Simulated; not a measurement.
# MoF5, PBE: a self-consistent calculation at fixed positions

Program: an electronic-structure code (development build), plane waves with its own PAW datasets. The cell is a known structure type with other elements put in, then strained and with its atoms displaced. It was generated, and needn't be a real material.

## Input

Lengths are in Å, energies in eV and positions fractional. Keys for the starting density, mixing and convergence are left out.

```yaml
crystal:
  lattice:
    - [-0.04375, -0.149708, 4.161672]
    - [2.944862, -2.95885, 2.158088]
    - [3.206484, 3.176723, -2.221883]
  atoms:
    - { symbol: Mo, position: [0.018381, 0.991203, 0.046546] }
    - { symbol: F, position: [0.134017, 0.196899, 0.373627] }
    - { symbol: F, position: [0.268614, 0.597498, 0.207803] }
    - { symbol: F, position: [0.850672, 0.829951, 0.622039] }
    - { symbol: F, position: [0.748695, 0.395675, 0.83139] }
    - { symbol: F, position: [0.440667, 0.027084, 0.975419] }
kpoints:
  mp_grid: { grid: [6, 4, 4], shift: [0.5, 0.0, 0.0] }
magnetization:
  spin_polarized: false
scf:
  occupations: { method: fermi_dirac }
  lower_state_search: "off"
hamiltonian:
  pseudopotentials: { kind: paw }
  xc: pbe
basis:
  ecutwfc: 420
```

## Result

- Free energy: -8997.0555 eV per cell, -1499.5092 eV per atom (its zero depends on the PAW datasets)
- Energy extrapolated to zero smearing: -8996.9656 eV per cell
- Valence electrons: 49
- k-points at the start of the run: 48
- Spin: not polarised

Electrons near each atom are the smooth valence density's integral over a sphere (radii in Å: Mo 1.40, F 0.96). The spheres may overlap, only waves up to 11 Å⁻¹ are summed, and the values aren't ionic charges.

| Atom | Electrons |
|---|---|
| Mo 1 | 13.73 |
| F 2 | 6.79 |
| F 3 | 6.75 |
| F 4 | 6.66 |
| F 5 | 6.69 |
| F 6 | 6.70 |

Long-wave Fourier components of the smooth valence density, as its integral over the cell times exp(-iG·r), in electrons:

| h k l | d, Å | Re | Im |
|---|---|---|---|
| 0 0 1 | 4.437 | 11.5 | -2.41 |
| 0 1 0 | 4.134 | 10.6 | -1.10 |
| 1 1 -1 | 3.528 | 8.14 | 0.53 |
| 1 0 -1 | 3.467 | 14.2 | 0.91 |
| 1 1 0 | 3.413 | 4.86 | -1.71 |
| 1 0 0 | 3.299 | 9.22 | -2.52 |
| 0 1 1 | 3.069 | 5.32 | -1.53 |
| 0 1 -1 | 2.982 | 6.73 | -0.95 |
| 1 0 -2 | 2.383 | 0.07 | 3.54 |
| 1 1 -2 | 2.381 | -17.1 | 1.93 |
| 1 1 1 | 2.276 | 6.51 | -4.77 |
| 1 2 -1 | 2.267 | 5.27 | 1.11 |
| 1 2 0 | 2.254 | -16.7 | 0.97 |
| 1 0 1 | 2.224 | -16.0 | -3.40 |

This state isn't known to be the ground state.
